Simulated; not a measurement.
# CdMgC2O6, a composed functional: a self-consistent calculation at fixed positions

Program: an electronic-structure code (development build), plane waves with its own PAW datasets. The cell is strained, with displaced atoms. It was generated, and needn't be a real material.

## Input

Lengths are in Å, energies in eV and positions fractional. Keys for the starting density, mixing and convergence are left out.

```yaml
crystal:
  lattice:
    - [2.442046, 4.232511, -0.021765]
    - [-2.442719, 4.2329, -0.005295]
    - [-0.017751, -2.838855, 5.355689]
  atoms:
    - { symbol: Cd, position: [0.018059, 0.992055, 0.020426] }
    - { symbol: Mg, position: [0.487662, 0.50752, 0.499626] }
    - { symbol: C, position: [0.23029, 0.229853, 0.721425] }
    - { symbol: C, position: [0.794756, 0.73924, 0.275665] }
    - { symbol: O, position: [0.752645, 0.808511, 0.858521] }
    - { symbol: O, position: [0.258191, 0.769981, 0.826103] }
    - { symbol: O, position: [0.773399, 0.339819, 0.844357] }
    - { symbol: O, position: [0.244823, 0.225638, 0.13543] }
    - { symbol: O, position: [0.67619, 0.218073, 0.168101] }
    - { symbol: O, position: [0.242437, 0.687764, 0.181903] }
kpoints:
  mp_grid: { grid: [3, 3, 2], shift: [0, 0, 0] }
magnetization:
  spin_polarized: false
scf:
  occupations: { method: cold, width: 0.0268 }
hamiltonian:
  pseudopotentials: { kind: paw }
  xc:
    exchange: pbe
    correlation: pbe
    exx: { coeff: 0.391, omega: 0.26 }
basis:
  ecutwfc: 420
```

## Result

The hybrid ran on the mesh above. Its free energy and density were then corrected to a 5×5×4 mesh, by adding the change that a PBE run showed between the two meshes.

- Free energy: -14043.7990 eV per cell, -1404.3799 eV per atom (its zero depends on the PAW datasets)
- Valence electrons: 74
- k-points at the start of the run: 10
- Spin: not polarised

Electrons near each atom are the smooth valence density's integral over a sphere (radii in Å: Cd 1.40, Mg 1.40, C 1.06, O 0.95). The spheres may overlap, only waves up to 11 Å⁻¹ are summed, and the values aren't ionic charges.

| Atom | Electrons |
|---|---|
| Cd 1 | 22.29 |
| Mg 2 | 9.01 |
| C 3 | 2.64 |
| C 4 | 2.64 |
| O 5 | 5.73 |
| O 6 | 5.79 |
| O 7 | 5.50 |
| O 8 | 5.69 |
| O 9 | 5.59 |
| O 10 | 5.70 |

Long-wave Fourier components of the smooth valence density, as its integral over the cell times exp(-iG·r), in electrons:

| h k l | d, Å | Re | Im |
|---|---|---|---|
| 0 0 1 | 5.346 | 25.2 | -2.39 |
| 1 1 -1 | 4.099 | 3.30 | 1.50 |
| 0 1 0 | 4.094 | 7.40 | 1.41 |
| 1 0 0 | 4.082 | 7.32 | -3.04 |
| 1 0 -1 | 3.756 | 25.1 | -0.38 |
| 0 1 -1 | 3.738 | 26.0 | 0.96 |
| 1 1 0 | 3.733 | 25.5 | 1.17 |
| 1 1 -2 | 2.920 | 12.0 | 0.32 |
| 0 1 1 | 2.914 | 16.2 | -1.60 |
| 1 0 1 | 2.897 | 15.3 | -0.62 |
| 0 0 2 | 2.673 | 5.00 | -2.53 |
| 1 0 -2 | 2.567 | 14.3 | 0.90 |
| 0 1 -2 | 2.553 | 14.4 | 2.56 |
| 1 1 1 | 2.549 | 12.2 | -1.83 |

This state isn't known to be the ground state.
